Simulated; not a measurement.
# In16Ru4Sc4Ge, r2SCAN: a self-consistent calculation at fixed positions

Program: an electronic-structure code (development build), plane waves with its own PAW datasets. The cell is a crystal's, with a point defect. It was generated, and needn't be a real material.

## Input

Lengths are in Å, energies in eV and positions fractional. Keys for the starting density, mixing and convergence are left out.

```yaml
crystal:
  lattice:
    - [4.426983, -0.020101, 7.290669]
    - [2.252073, -8.554717, -0.000432]
    - [4.386313, -0.031628, -7.265426]
  atoms:
    - { symbol: In, position: [0.262817, 0.991438, 0.260924] }
    - { symbol: In, position: [0.754412, 0.001345, 0.758379] }
    - { symbol: In, position: [0.992295, 0.012549, 0.489459] }
    - { symbol: In, position: [0.510487, 0.995891, 0.999627] }
    - { symbol: Ru, position: [0.997638, 0.447252, 0.758237] }
    - { symbol: Ru, position: [0.520965, 0.44906, 0.27498] }
    - { symbol: Ru, position: [0.486175, 0.531367, 0.732254] }
    - { symbol: Ru, position: [0.996439, 0.553694, 0.237833] }
    - { symbol: In, position: [0.176976, 0.375907, 0.136059] }
    - { symbol: In, position: [0.688654, 0.367085, 0.623054] }
    - { symbol: In, position: [0.115735, 0.618762, 0.575054] }
    - { symbol: In, position: [0.628498, 0.612871, 0.071268] }
    - { symbol: In, position: [0.322177, 0.623595, 0.372073] }
    - { symbol: In, position: [0.826167, 0.635947, 0.880044] }
    - { symbol: In, position: [0.384089, 0.379006, 0.926153] }
    - { symbol: In, position: [0.870592, 0.384639, 0.432608] }
    - { symbol: Sc, position: [0.191899, 0.738858, 0.929636] }
    - { symbol: Sc, position: [0.697203, 0.756126, 0.439709] }
    - { symbol: Sc, position: [0.313296, 0.237424, 0.567543] }
    - { symbol: Sc, position: [0.817634, 0.232082, 0.069913] }
    - { symbol: In, position: [0.078065, 0.150269, 0.840517] }
    - { symbol: In, position: [0.59582, 0.152732, 0.360857] }
    - { symbol: In, position: [0.403195, 0.847336, 0.654382] }
    - { symbol: In, position: [0.910835, 0.849784, 0.171313] }
    - { symbol: Ge, position: [0.447802, 0.026588, 0.496835] }
kpoints:
  mp_grid: { grid: [3, 2, 3], shift: [0.5, 0.0, 0.0] }
magnetization:
  spin_polarized: false
scf:
  occupations: { method: fermi_dirac, width: 0.0184 }
  lower_state_search: "off"
hamiltonian:
  pseudopotentials: { kind: paw }
  xc: r2scan
basis:
  ecutwfc: 500
```

## Result

- Free energy: -126213.0297 eV per cell, -5048.5212 eV per atom (its zero depends on the PAW datasets)
- Energy extrapolated to zero smearing: -126213.0219 eV per cell
- Valence electrons: 330
- k-points at the start of the run: 10
- Spin: not polarised

Electrons near each atom are the smooth valence density's integral over a sphere (radii in Å: In 1.40, Ru 1.40, Sc 1.40, Ge 1.40). The spheres may overlap, only waves up to 11 Å⁻¹ are summed, and the values aren't ionic charges.

| Atom | Electrons |
|---|---|
| In 1 | 11.98 |
| In 2 | 11.57 |
| In 3 | 11.43 |
| In 4 | 11.40 |
| Ru 5 | 15.36 |
| Ru 6 | 15.40 |
| Ru 7 | 15.28 |
| Ru 8 | 15.38 |
| In 9 | 11.62 |
| In 10 | 11.77 |
| In 11 | 11.64 |
| In 12 | 11.62 |
| In 13 | 11.66 |
| In 14 | 11.63 |
| In 15 | 11.61 |
| In 16 | 11.72 |
| Sc 17 | 9.21 |
| Sc 18 | 9.23 |
| Sc 19 | 9.46 |
| Sc 20 | 9.21 |
| In 21 | 11.52 |
| In 22 | 11.73 |
| In 23 | 11.86 |
| In 24 | 11.56 |
| Ge 25 | 14.58 |

Long-wave Fourier components of the smooth valence density, as its integral over the cell times exp(-iG·r), in electrons:

| h k l | d, Å | Re | Im |
|---|---|---|---|
| 0 1 0 | 8.541 | -35.6 | -4.10 |
| 1 0 0 | 7.365 | -10.2 | 0.62 |
| 0 0 1 | 7.328 | -18.1 | -0.59 |
| 1 0 -1 | 7.278 | 14.2 | 4.64 |
| 1 1 0 | 6.324 | -9.88 | 1.02 |
| 0 1 1 | 6.306 | -9.05 | 4.18 |
| 1 -1 -1 | 5.544 | 46.3 | 10.3 |
| 1 1 -1 | 5.535 | -21.7 | 3.18 |
| 1 -1 0 | 5.046 | -13.3 | -6.16 |
| 0 1 -1 | 5.030 | -14.2 | 5.27 |
| 1 1 1 | 4.279 | 3.96 | 4.26 |
| 0 2 0 | 4.271 | 48.3 | -4.86 |
| 1 0 1 | 4.255 | 11.3 | 4.23 |
| 2 0 -1 | 4.226 | -3.30 | -10.1 |

This state isn't known to be the ground state.
